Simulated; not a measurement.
# SmIn3, a composed functional: a self-consistent calculation at fixed positions

Program: an electronic-structure code (development build), plane waves with its own PAW datasets. The cell is a known structure type with other elements put in, at an estimated volume. It was generated, and needn't be a real material.

## Input

Lengths are in Å, energies in eV and positions fractional. Keys for the starting density, mixing and convergence are left out.

```yaml
crystal:
  lattice:
    - [4.667026, 0.0, 0.0]
    - [0.0, 4.667026, 0.0]
    - [0.0, 0.0, 4.667026]
  atoms:
    - { symbol: Sm, position: [0.0, 0.0, 0.0] }
    - { symbol: In, position: [0.0, 0.5, 0.5] }
    - { symbol: In, position: [0.5, 0.0, 0.5] }
    - { symbol: In, position: [0.5, 0.5, 0.0] }
kpoints:
  mp_grid: { grid: [4, 4, 4], shift: [0.0, 0.0, 0.0] }
magnetization:
  spin_polarized: false
scf:
  occupations: { method: tetrahedron }
  lower_state_search: "off"
hamiltonian:
  pseudopotentials: { kind: paw }
  xc: { exchange: { slater: 0.24, rpbe: 0.76 }, correlation: lyp }
basis:
  ecutwfc: 420
```

## Result

- Free energy: -24838.7366 eV per cell, -6209.6842 eV per atom (its zero depends on the PAW datasets)
- Valence electrons: 55
- k-points at the start of the run: 10
- Spin: not polarised

Electrons near each atom are the smooth valence density's integral over a sphere (radii in Å: Sm 1.40, In 1.40). The spheres may overlap, only waves up to 11 Å⁻¹ are summed, and the values aren't ionic charges.

| Atom | Electrons |
|---|---|
| Sm 1 | 13.75 |
| In 2 | 11.50 |
| In 3 | 11.50 |
| In 4 | 11.50 |

Long-wave Fourier components of the smooth valence density, as its integral over the cell times exp(-iG·r), in electrons:

| h k l | d, Å | Re | Im |
|---|---|---|---|
| 0 0 1 | 4.667 | 1.89 | 0.00 |
| 0 1 0 | 4.667 | 1.89 | 0.00 |
| 1 0 0 | 4.667 | 1.89 | 0.00 |
| 0 1 1 | 3.300 | 1.18 | 0.00 |
| 0 1 -1 | 3.300 | 1.18 | 0.00 |
| 1 0 1 | 3.300 | 1.18 | 0.00 |
| 1 0 -1 | 3.300 | 1.18 | 0.00 |
| 1 1 0 | 3.300 | 1.18 | 0.00 |
| 1 -1 0 | 3.300 | 1.18 | 0.00 |
| 1 1 1 | 2.695 | 28.1 | 0.00 |
| 1 1 -1 | 2.695 | 28.1 | 0.00 |
| 1 -1 1 | 2.695 | 28.1 | 0.00 |
| 1 -1 -1 | 2.695 | 28.1 | 0.00 |
| 0 0 2 | 2.333 | 23.9 | 0.00 |

A later search on this cell and these settings reached a state 3.7 meV per atom lower, so the state above isn't the ground state.
